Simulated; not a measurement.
# Cl6BaPb, r2SCAN: a self-consistent calculation at fixed positions

Program: an electronic-structure code (development build), plane waves with its own PAW datasets. The cell is a known structure type with other elements put in, at an estimated volume. It was generated, and needn't be a real material.

## Input

Lengths are in Å, energies in eV and positions fractional. Keys for the starting density, mixing and convergence are left out.

```yaml
crystal:
  lattice:
    - [5.940917, 0.0, 0.0]
    - [-0.706516, 5.898758, 0.0]
    - [-0.706516, -0.79619, 5.844776]
  atoms:
    - { symbol: Cl, position: [0.272, 0.272, 0.861] }
    - { symbol: Cl, position: [0.861, 0.272, 0.272] }
    - { symbol: Cl, position: [0.272, 0.861, 0.272] }
    - { symbol: Cl, position: [0.728, 0.728, 0.139] }
    - { symbol: Cl, position: [0.728, 0.139, 0.728] }
    - { symbol: Cl, position: [0.139, 0.728, 0.728] }
    - { symbol: Ba, position: [0.5, 0.5, 0.5] }
    - { symbol: Pb, position: [0.0, 0.0, 0.0] }
kpoints:
  mp_grid: { grid: [3, 3, 3], shift: [0.5, 0.5, 0.5] }
magnetization:
  spin_polarized: false
scf:
  occupations: { method: fermi_dirac }
  lower_state_search: "off"
hamiltonian:
  pseudopotentials: { kind: paw }
  xc: r2scan
basis:
  ecutwfc: 500
```

## Result

- Free energy: -24396.9318 eV per cell, -3049.6165 eV per atom (its zero depends on the PAW datasets)
- Energy extrapolated to zero smearing: -24396.9316 eV per cell
- Valence electrons: 66
- k-points at the start of the run: 6
- Spin: not polarised

Electrons near each atom are the smooth valence density's integral over a sphere (radii in Å: Cl 1.28, Ba 1.40, Pb 1.40). The spheres may overlap, only waves up to 11 Å⁻¹ are summed, and the values aren't ionic charges.

| Atom | Electrons |
|---|---|
| Cl 1 | 6.29 |
| Cl 2 | 6.29 |
| Cl 3 | 6.29 |
| Cl 4 | 6.29 |
| Cl 5 | 6.29 |
| Cl 6 | 6.29 |
| Ba 7 | 7.30 |
| Pb 8 | 12.15 |

Long-wave Fourier components of the smooth valence density, as its integral over the cell times exp(-iG·r), in electrons:

| h k l | d, Å | Re | Im |
|---|---|---|---|
| 0 0 1 | 5.845 | 8.69 | 0.00 |
| 0 1 0 | 5.845 | 8.69 | 0.00 |
| 1 0 0 | 5.845 | 8.69 | 0.00 |
| 0 1 -1 | 4.444 | 8.22 | 0.00 |
| 1 0 -1 | 4.444 | 8.22 | 0.00 |
| 1 -1 0 | 4.444 | 8.22 | 0.00 |
| 0 1 1 | 3.879 | 17.6 | 0.00 |
| 1 0 1 | 3.879 | 17.6 | 0.00 |
| 1 1 0 | 3.879 | 17.6 | 0.00 |
| 1 1 -1 | 3.537 | 11.6 | 0.00 |
| 1 -1 -1 | 3.537 | 11.6 | 0.00 |
| 1 -1 1 | 3.537 | 11.6 | 0.00 |
| 1 1 1 | 2.994 | -13.4 | 0.00 |
| 0 0 2 | 2.922 | -3.68 | 0.00 |

This state isn't known to be the ground state.
